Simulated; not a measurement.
# NiFe3N, a composed functional: a self-consistent calculation at fixed positions

Program: an electronic-structure code (development build), plane waves with its own PAW datasets. The cell is a known structure type with other elements put in, then strained and with its atoms displaced. It was generated, and needn't be a real material.

## Input

Lengths are in Å, energies in eV and positions fractional. Keys for the starting density, mixing and convergence are left out.

```yaml
crystal:
  lattice:
    - [3.842444, -0.010891, -0.000638]
    - [-0.010891, 3.805791, -0.009898]
    - [-0.000638, -0.009898, 3.850107]
  atoms:
    - { symbol: Ni, position: [0.018692, 0.990567, 0.018696], spin: 2.0 }
    - { symbol: Fe, position: [0.006561, 0.510873, 0.496703], spin: -4.0 }
    - { symbol: Fe, position: [0.514774, 0.009598, 0.50275], spin: 4.0 }
    - { symbol: Fe, position: [0.508213, 0.500666, 0.991901], spin: -4.0 }
    - { symbol: "N", position: [0.513505, 0.504423, 0.504727] }
kpoints:
  mp_grid: { grid: [3, 3, 3], shift: [0, 0, 0] }
magnetization:
  spin_polarized: true
scf:
  occupations: { method: fermi_dirac }
hamiltonian:
  pseudopotentials: { kind: paw }
  xc:
    exchange: pbe
    correlation: pbe
    exx: { coeff: 0.101, omega: 0.32 }
basis:
  ecutwfc: 420
```

## Result

The hybrid ran on the mesh above. Its free energy and density were then corrected to a 5×5×5 mesh, by adding the change that a PBE run showed between the two meshes.

- Free energy: -19662.3670 eV per cell, -3932.4734 eV per atom (its zero depends on the PAW datasets)
- Valence electrons: 71
- k-points at the start of the run: 14
- Spin: collinear
- Total spin moment of the cell: about -9.4 μB

Electrons near each atom are the smooth valence density's integral over a sphere (radii in Å: Ni 1.38, Fe 1.40, N 1.02). The spheres may overlap, only waves up to 11 Å⁻¹ are summed, and the values aren't ionic charges. The spin moments are the program's own, from other spheres that don't overlap.

| Atom | Electrons | Spin moment, μB |
|---|---|---|
| Ni 1 | 17.58 | -0.82 |
| Fe 2 | 16.11 | -2.62 |
| Fe 3 | 16.16 | -2.59 |
| Fe 4 | 16.11 | -2.61 |
| N 5 | 5.26 | -0.04 |

Long-wave Fourier components of the smooth valence density, as the integral over the cell of the density times exp(-iG·r), in electrons:

| h k l | d, Å | Re | Im |
|---|---|---|---|
| 0 0 1 | 3.850 | -1.74 | -1.04 |
| 1 0 0 | 3.842 | -1.65 | -0.12 |
| 0 1 0 | 3.806 | -1.61 | 1.16 |
| 1 0 -1 | 2.720 | 5.31 | 0.79 |
| 1 0 1 | 2.719 | 4.83 | -4.34 |
| 0 1 -1 | 2.714 | 5.03 | 2.39 |
| 1 -1 0 | 2.712 | 5.04 | -2.91 |
| 0 1 1 | 2.700 | 5.25 | -1.11 |
| 1 1 0 | 2.696 | 5.37 | 1.12 |
| 1 -1 1 | 2.221 | 36.0 | -3.05 |
| 1 -1 -1 | 2.213 | 36.3 | -1.59 |
| 1 1 -1 | 2.213 | 36.1 | -2.54 |
| 1 1 1 | 2.204 | 35.9 | -4.02 |
| 0 0 2 | 1.925 | 35.9 | -1.60 |

This state isn't known to be the ground state. The atoms' spin moments are those before the correction to the finer mesh. A hybrid can settle in a wrong state on a partly filled d or f shell, so these values are doubtful.
